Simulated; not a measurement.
# Pt4Gd2, a composed functional: a self-consistent calculation at fixed positions

Program: an electronic-structure code (development build), plane waves with its own PAW datasets. The cell matches entry 1522996 of the Crystallography Open Database, at 1.038 times its volume per atom.

## Input

Lengths are in Å, energies in eV and positions fractional. Keys for the starting density, mixing and convergence are left out.

```yaml
crystal:
  lattice:
    - [0.0, 3.864245, 3.864245]
    - [3.864245, 0.0, 3.864245]
    - [3.864245, 3.864245, 0.0]
  atoms:
    - { symbol: Pt, position: [0.625, 0.625, 0.625], spin: 0.0 }
    - { symbol: Pt, position: [0.125, 0.625, 0.625], spin: 0.0 }
    - { symbol: Pt, position: [0.625, 0.625, 0.125], spin: 0.0 }
    - { symbol: Pt, position: [0.625, 0.125, 0.625], spin: 0.0 }
    - { symbol: Gd, position: [0.0, 0.0, 0.0], spin: 7.0 }
    - { symbol: Gd, position: [0.25, 0.25, 0.25], spin: -7.0 }
kpoints:
  mp_grid: { grid: [2, 2, 2], shift: [0, 0, 0] }
magnetization:
  spin_polarized: true
scf:
  occupations: { method: fermi_dirac, width: 0.088 }
hamiltonian:
  pseudopotentials: { kind: paw }
  xc:
    exchange: hjs_pbesol
    correlation: pbesol
    exx: { coeff: 0.309, omega: 0.291 }
basis:
  ecutwfc: 420
```

## Result

The hybrid ran on the mesh above. Its free energy and density were then corrected to a 4×4×4 mesh, by adding the change that a PBEsol run showed between the two meshes.

- Free energy: -68259.9196 eV per cell, -11376.6533 eV per atom (its zero depends on the PAW datasets)
- Valence electrons: 108
- k-points at the start of the run: 3
- Spin: collinear
- Total spin moment of the cell: about -0.6 μB

Electrons near each atom are the smooth valence density's integral over a sphere (radii in Å: Pt 1.40, Gd 1.40). The spheres may overlap, only waves up to 11 Å⁻¹ are summed, and the values aren't ionic charges. The spin moments are the program's own, from other spheres that don't overlap.

| Atom | Electrons | Spin moment, μB |
|---|---|---|
| Pt 1 | 17.12 | -0.24 |
| Pt 2 | 17.12 | -0.24 |
| Pt 3 | 17.12 | -0.24 |
| Pt 4 | 17.12 | -0.24 |
| Gd 5 | 15.63 | 7.12 |
| Gd 6 | 15.63 | -7.04 |

Long-wave Fourier components of the smooth valence density, as its integral over the cell times exp(-iG·r), in electrons:

| h k l | d, Å | Re | Im |
|---|---|---|---|
| 0 0 1 | 4.462 | -6.65 | 6.64 |
| 0 1 0 | 4.462 | -6.65 | 6.64 |
| 1 0 0 | 4.462 | -6.65 | 6.64 |
| 1 1 1 | 4.462 | -6.65 | -6.64 |
| 0 1 -1 | 2.732 | 18.8 | 0.00 |
| 1 0 -1 | 2.732 | 18.8 | 0.00 |
| 1 1 2 | 2.732 | 18.8 | 0.00 |
| 1 2 1 | 2.732 | 18.8 | 0.00 |
| 1 -1 0 | 2.732 | 18.8 | 0.00 |
| 2 1 1 | 2.732 | 18.8 | 0.00 |
| 0 1 2 | 2.330 | 19.5 | 19.5 |
| 0 2 1 | 2.330 | 19.5 | 19.5 |
| 1 0 2 | 2.330 | 19.5 | 19.5 |
| 1 1 -1 | 2.330 | 19.5 | -19.5 |

This state isn't known to be the ground state.
